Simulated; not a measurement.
# Hf6Si6Pd4, a composed functional: a self-consistent calculation at fixed positions

Program: an electronic-structure code (development build), plane waves with its own PAW datasets. The cell is a known structure type with other elements put in, then strained and with its atoms displaced. It was generated, and needn't be a real material.

## Input

Lengths are in Å, energies in eV and positions fractional. Keys for the starting density, mixing and convergence are left out.

```yaml
crystal:
  lattice:
    - [3.999933, 0.015008, 0.003056]
    - [1.980649, -5.1487, 0.005076]
    - [-0.010371, 0.009356, -13.652455]
  atoms:
    - { symbol: Hf, position: [0.147068, 0.74136, 0.755053] }
    - { symbol: Hf, position: [0.872824, 0.261994, 0.248656] }
    - { symbol: Si, position: [0.848492, 0.319918, 0.753349] }
    - { symbol: Si, position: [0.172408, 0.65173, 0.253613] }
    - { symbol: Si, position: [0.080952, 0.787289, 0.964916] }
    - { symbol: Si, position: [0.910756, 0.21012, 0.460175] }
    - { symbol: Si, position: [0.881016, 0.229728, 0.036342] }
    - { symbol: Si, position: [0.132463, 0.768462, 0.541361] }
    - { symbol: Pd, position: [0.71715, 0.556256, 0.914377] }
    - { symbol: Pd, position: [0.274807, 0.43487, 0.421057] }
    - { symbol: Pd, position: [0.291258, 0.426327, 0.084404] }
    - { symbol: Pd, position: [0.718003, 0.55966, 0.586907] }
    - { symbol: Hf, position: [0.42775, 0.148913, 0.879721] }
    - { symbol: Hf, position: [0.573305, 0.852411, 0.379305] }
    - { symbol: Hf, position: [0.578571, 0.868204, 0.105544] }
    - { symbol: Hf, position: [0.447262, 0.14152, 0.614843] }
kpoints:
  mp_grid: { grid: [5, 4, 2], shift: [0.5, 0.5, 0.0] }
magnetization:
  spin_polarized: false
scf:
  occupations: { method: gaussian, width: 0.0492 }
  lower_state_search: "off"
hamiltonian:
  pseudopotentials: { kind: paw }
  xc: { exchange: r2scan, correlation: pbe }
basis:
  ecutwfc: 500
```

## Result

- Free energy: -126173.3318 eV per cell, -7885.8332 eV per atom (its zero depends on the PAW datasets)
- Energy extrapolated to zero smearing: -126173.3293 eV per cell
- Valence electrons: 252
- k-points at the start of the run: 20
- Spin: not polarised

Electrons near each atom are the smooth valence density's integral over a sphere (radii in Å: Hf 1.40, Si 1.40, Pd 1.40). The spheres may overlap, only waves up to 11 Å⁻¹ are summed, and the values aren't ionic charges.

| Atom | Electrons |
|---|---|
| Hf 1 | 23.73 |
| Hf 2 | 23.75 |
| Si 3 | 3.53 |
| Si 4 | 3.47 |
| Si 5 | 3.80 |
| Si 6 | 3.79 |
| Si 7 | 3.93 |
| Si 8 | 3.84 |
| Pd 9 | 17.70 |
| Pd 10 | 17.71 |
| Pd 11 | 17.70 |
| Pd 12 | 17.67 |
| Hf 13 | 23.85 |
| Hf 14 | 23.79 |
| Hf 15 | 23.82 |
| Hf 16 | 23.79 |

Long-wave Fourier components of the smooth valence density, as its integral over the cell times exp(-iG·r), in electrons:

| h k l | d, Å | Re | Im |
|---|---|---|---|
| 0 0 1 | 13.652 | 1.84 | 1.97 |
| 0 0 2 | 6.826 | 1.24 | 1.40 |
| 0 1 0 | 5.156 | -4.53 | -3.25 |
| 0 1 -1 | 4.826 | 9.82 | -0.12 |
| 0 1 1 | 4.821 | -6.68 | -0.96 |
| 0 0 3 | 4.551 | -0.04 | -1.60 |
| 0 1 -2 | 4.117 | -10.3 | 1.88 |
| 0 1 2 | 4.112 | -16.2 | -1.27 |
| 1 0 0 | 3.739 | -49.2 | 1.36 |
| 1 1 0 | 3.720 | -45.5 | 1.85 |
| 1 0 -1 | 3.607 | -23.1 | 3.75 |
| 1 0 1 | 3.605 | 22.5 | -2.96 |
| 1 1 -1 | 3.591 | 20.9 | -2.78 |
| 1 1 1 | 3.587 | -22.3 | 3.86 |

This state isn't known to be the ground state.
